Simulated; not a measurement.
# O8C4H4, PBE: a self-consistent calculation at fixed positions

Program: an electronic-structure code (development build), plane waves with its own PAW datasets. The cell matches entry 4507987 of the Crystallography Open Database, at 1.031 times its volume per atom.

## Input

Lengths are in Å, energies in eV and positions fractional. Keys for the starting density, mixing and convergence are left out.

```yaml
crystal:
  lattice:
    - [5.371998, 0.0, 0.0]
    - [0.0, 6.004978, 0.0]
    - [-2.409114, 0.0, 4.893802]
  atoms:
    - { symbol: O, position: [0.3209, 0.60589, 0.1777] }
    - { symbol: O, position: [0.6791, 0.10589, 0.3223] }
    - { symbol: O, position: [0.6791, 0.39411, 0.8223] }
    - { symbol: O, position: [0.3209, 0.89411, 0.6777] }
    - { symbol: O, position: [0.1674, 0.39221, 0.7948] }
    - { symbol: O, position: [0.8326, 0.89221, 0.7052] }
    - { symbol: O, position: [0.8326, 0.60779, 0.2052] }
    - { symbol: O, position: [0.1674, 0.10779, 0.2948] }
    - { symbol: C, position: [0.3553, 0.5033, 0.0006] }
    - { symbol: C, position: [0.6447, 0.0033, 0.4994] }
    - { symbol: C, position: [0.6447, 0.4967, 0.9994] }
    - { symbol: C, position: [0.3553, 0.9967, 0.5006] }
    - { symbol: H, position: [0.008, 0.395, 0.812] }
    - { symbol: H, position: [0.992, 0.895, 0.688] }
    - { symbol: H, position: [0.992, 0.605, 0.188] }
    - { symbol: H, position: [0.008, 0.105, 0.312] }
kpoints:
  mp_grid: { grid: [4, 3, 4], shift: [0.5, 0.5, 0.5] }
magnetization:
  spin_polarized: false
scf:
  occupations: { method: fermi_dirac }
  lower_state_search: "off"
hamiltonian:
  pseudopotentials: { kind: paw }
  xc: pbe
basis:
  ecutwfc: 420
```

## Result

- Free energy: -5602.3033 eV per cell, -350.1440 eV per atom (its zero depends on the PAW datasets)
- Energy extrapolated to zero smearing: -5602.3033 eV per cell
- Valence electrons: 68
- k-points at the start of the run: 16
- Spin: not polarised

Electrons near each atom are the smooth valence density's integral over a sphere (radii in Å: O 0.95, C 1.06, H 0.66). The spheres may overlap, only waves up to 11 Å⁻¹ are summed, and the values aren't ionic charges.

| Atom | Electrons |
|---|---|
| O 1 | 5.96 |
| O 2 | 5.96 |
| O 3 | 5.96 |
| O 4 | 5.96 |
| O 5 | 6.12 |
| O 6 | 6.12 |
| O 7 | 6.12 |
| O 8 | 6.12 |
| C 9 | 5.50 |
| C 10 | 5.50 |
| C 11 | 5.50 |
| C 12 | 5.50 |
| H 13 | 1.24 |
| H 14 | 1.24 |
| H 15 | 1.24 |
| H 16 | 1.24 |

Long-wave Fourier components of the smooth valence density, as its integral over the cell times exp(-iG·r), in electrons:

| h k l | d, Å | Re | Im |
|---|---|---|---|
| 1 0 0 | 4.820 | -3.29 | 0.00 |
| 0 1 1 | 3.794 | -22.1 | 0.00 |
| 0 1 -1 | 3.794 | -22.1 | 0.00 |
| 1 1 0 | 3.759 | 0.25 | 0.00 |
| 1 -1 0 | 3.759 | -0.25 | 0.00 |
| 1 1 -1 | 3.649 | 6.54 | 0.00 |
| 1 -1 -1 | 3.649 | 6.54 | 0.00 |
| 0 2 0 | 3.002 | 16.9 | 0.00 |
| 1 0 -2 | 2.720 | -4.28 | 0.00 |
| 1 1 1 | 2.582 | 4.26 | 0.00 |
| 1 -1 1 | 2.582 | 4.26 | 0.00 |
| 0 2 1 | 2.559 | -30.4 | 0.00 |
| 0 2 -1 | 2.559 | 30.4 | 0.00 |
| 1 2 0 | 2.548 | -3.76 | 0.00 |

This state isn't known to be the ground state.
